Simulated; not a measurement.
# PdONaBeH3, r2SCAN +U: a self-consistent calculation at fixed positions

Program: an electronic-structure code (development build), plane waves with its own PAW datasets. The cell is a stack of two films. It was generated, and needn't be a real material.

## Input

Lengths are in Å, energies in eV and positions fractional. Keys for the starting density, mixing and convergence are left out.

```yaml
crystal:
  lattice:
    - [4.992109, -0.044367, -0.06623]
    - [-0.028314, 3.22174, 0.011368]
    - [-0.07866, 0.021157, 6.006247]
  atoms:
    - { symbol: Pd, position: [0.686578, 0.55281, 0.406558] }
    - { symbol: O, position: [0.187468, 0.869065, 0.113302] }
    - { symbol: Na, position: [0.228467, 0.862342, 0.860263] }
    - { symbol: Be, position: [0.727443, 0.420479, 0.860803] }
    - { symbol: H, position: [0.478742, 0.501711, 0.670872] }
    - { symbol: H, position: [0.75469, 0.015844, 0.868891] }
    - { symbol: H, position: [0.995745, 0.482247, 0.660322] }
kpoints:
  mp_grid: { grid: [4, 6, 3], shift: [0.0, 0.5, 0.5] }
magnetization:
  spin_polarized: false
scf:
  occupations: { method: fermi_dirac }
  lower_state_search: "off"
hamiltonian:
  pseudopotentials: { kind: paw }
  xc: r2scan
  hubbard:
    projectors: all-electron-ortho-atomic
    sites: [{ species: Pd, l: d, u_eff: 1.03 }]
basis:
  ecutwfc: 500
```

## Result

- Free energy: -9174.1078 eV per cell, -1310.5868 eV per atom (its zero depends on the PAW datasets)
- Energy extrapolated to zero smearing: -9174.0236 eV per cell
- Valence electrons: 38
- k-points at the start of the run: 36
- Spin: not polarised

Electrons near each atom are the smooth valence density's integral over a sphere (radii in Å: Pd 1.40, O 0.95, Na 1.40, Be 1.31, H 0.66). The spheres may overlap, only waves up to 11 Å⁻¹ are summed, and the values aren't ionic charges.

| Atom | Electrons |
|---|---|
| Pd 1 | 16.85 |
| O 2 | 5.47 |
| Na 3 | 9.92 |
| Be 4 | 1.76 |
| H 5 | 0.64 |
| H 6 | 0.74 |
| H 7 | 0.59 |

Eigenvalues of the Hubbard occupation matrices (for one spin):

- Pd 1 4d: 0.71 0.96 0.99 0.99 1.00

Long-wave Fourier components of the smooth valence density, as its integral over the cell times exp(-iG·r), in electrons:

| h k l | d, Å | Re | Im |
|---|---|---|---|
| 0 0 1 | 6.005 | -3.30 | -3.06 |
| 1 0 0 | 4.990 | -2.79 | 3.03 |
| 1 0 -1 | 3.888 | -1.63 | -20.0 |
| 1 0 1 | 3.789 | 14.4 | -15.3 |
| 0 1 0 | 3.221 | -4.93 | 12.1 |
| 0 0 2 | 3.002 | 3.12 | 12.7 |
| 0 1 1 | 2.847 | 15.3 | 8.63 |
| 0 1 -1 | 2.831 | 14.3 | -3.89 |
| 1 -1 0 | 2.728 | 0.90 | -15.8 |
| 1 1 0 | 2.685 | 10.2 | -14.8 |
| 1 0 -2 | 2.603 | 5.99 | 8.60 |
| 1 0 2 | 2.543 | -8.45 | -0.27 |
| 1 -1 -1 | 2.503 | -6.25 | 6.85 |
| 2 0 0 | 2.495 | -15.2 | -11.3 |

This state isn't known to be the ground state.
